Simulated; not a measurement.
# W8B4Co, PBE: a self-consistent calculation at fixed positions

Program: an electronic-structure code (development build), plane waves with its own PAW datasets. The system is an isolated atom, molecule or cluster in a periodic box.

## Input

Lengths are in Å, energies in eV and positions fractional. Keys for the starting density, mixing and convergence are left out.

```yaml
crystal:
  lattice:
    - [13.519172, 0.0, 0.0]
    - [0.0, 13.519172, 0.0]
    - [0.0, 0.0, 13.519172]
  atoms:
    - { symbol: W, position: [0.349834372, 0.5, 0.38570972] }
    - { symbol: B, position: [0.5, 0.598511962, 0.38570972] }
    - { symbol: W, position: [0.604352385, 0.335813397, 0.5] }
    - { symbol: W, position: [0.395647615, 0.335813397, 0.5] }
    - { symbol: B, position: [0.5, 0.401488038, 0.38570972] }
    - { symbol: W, position: [0.650165628, 0.5, 0.38570972] }
    - { symbol: W, position: [0.349834372, 0.5, 0.61429028] }
    - { symbol: W, position: [0.604352385, 0.664186603, 0.5] }
    - { symbol: W, position: [0.395647615, 0.664186603, 0.5] }
    - { symbol: B, position: [0.5, 0.598511962, 0.61429028] }
    - { symbol: B, position: [0.5, 0.401488038, 0.61429028] }
    - { symbol: Co, position: [0.5, 0.5, 0.5] }
    - { symbol: W, position: [0.650165628, 0.5, 0.61429028] }
kpoints:
  mp_grid: { grid: [1, 1, 1], shift: [0.0, 0.0, 0.0] }
magnetization:
  spin_polarized: false
scf:
  occupations: { method: fermi_dirac }
  lower_state_search: "off"
hamiltonian:
  pseudopotentials: { kind: paw }
  xc: pbe
basis:
  ecutwfc: 420
```

## Result

- Free energy: -88794.2434 eV per cell, -6830.3264 eV per atom (its zero depends on the PAW datasets)
- Energy extrapolated to zero smearing: -88793.8553 eV per cell
- Valence electrons: 141
- k-points at the start of the run: 1
- Spin: not polarised

Electrons near each atom are the smooth valence density's integral over a sphere (radii in Å: W 1.40, B 1.15, Co 1.39). The spheres may overlap, only waves up to 11 Å⁻¹ are summed, and the values aren't ionic charges.

| Atom | Electrons |
|---|---|
| W 1 | 12.20 |
| B 2 | 2.79 |
| W 3 | 12.35 |
| W 4 | 12.35 |
| B 5 | 2.79 |
| W 6 | 12.20 |
| W 7 | 12.20 |
| W 8 | 12.35 |
| W 9 | 12.35 |
| B 10 | 2.79 |
| B 11 | 2.79 |
| Co 12 | 17.97 |
| W 13 | 12.20 |

Long-wave Fourier components of the smooth valence density, as its integral over the cell times exp(-iG·r), in electrons:

| h k l | d, Å | Re | Im |
|---|---|---|---|
| 0 0 1 | 13.519 | -120 | 0.00 |
| 0 1 0 | 13.519 | -108 | 0.00 |
| 1 0 0 | 13.519 | -103 | 0.00 |
| 0 1 1 | 9.559 | 89.5 | 0.00 |
| 0 1 -1 | 9.559 | 89.5 | 0.00 |
| 1 0 1 | 9.559 | 89.0 | 0.00 |
| 1 0 -1 | 9.559 | 89.0 | 0.00 |
| 1 1 0 | 9.559 | 77.4 | 0.00 |
| 1 -1 0 | 9.559 | 77.4 | 0.00 |
| 1 1 1 | 7.805 | -65.5 | 0.00 |
| 1 1 -1 | 7.805 | -65.5 | 0.00 |
| 1 -1 1 | 7.805 | -65.5 | 0.00 |
| 1 -1 -1 | 7.805 | -65.5 | 0.00 |
| 0 0 2 | 6.760 | 72.3 | 0.00 |

This state isn't known to be the ground state.
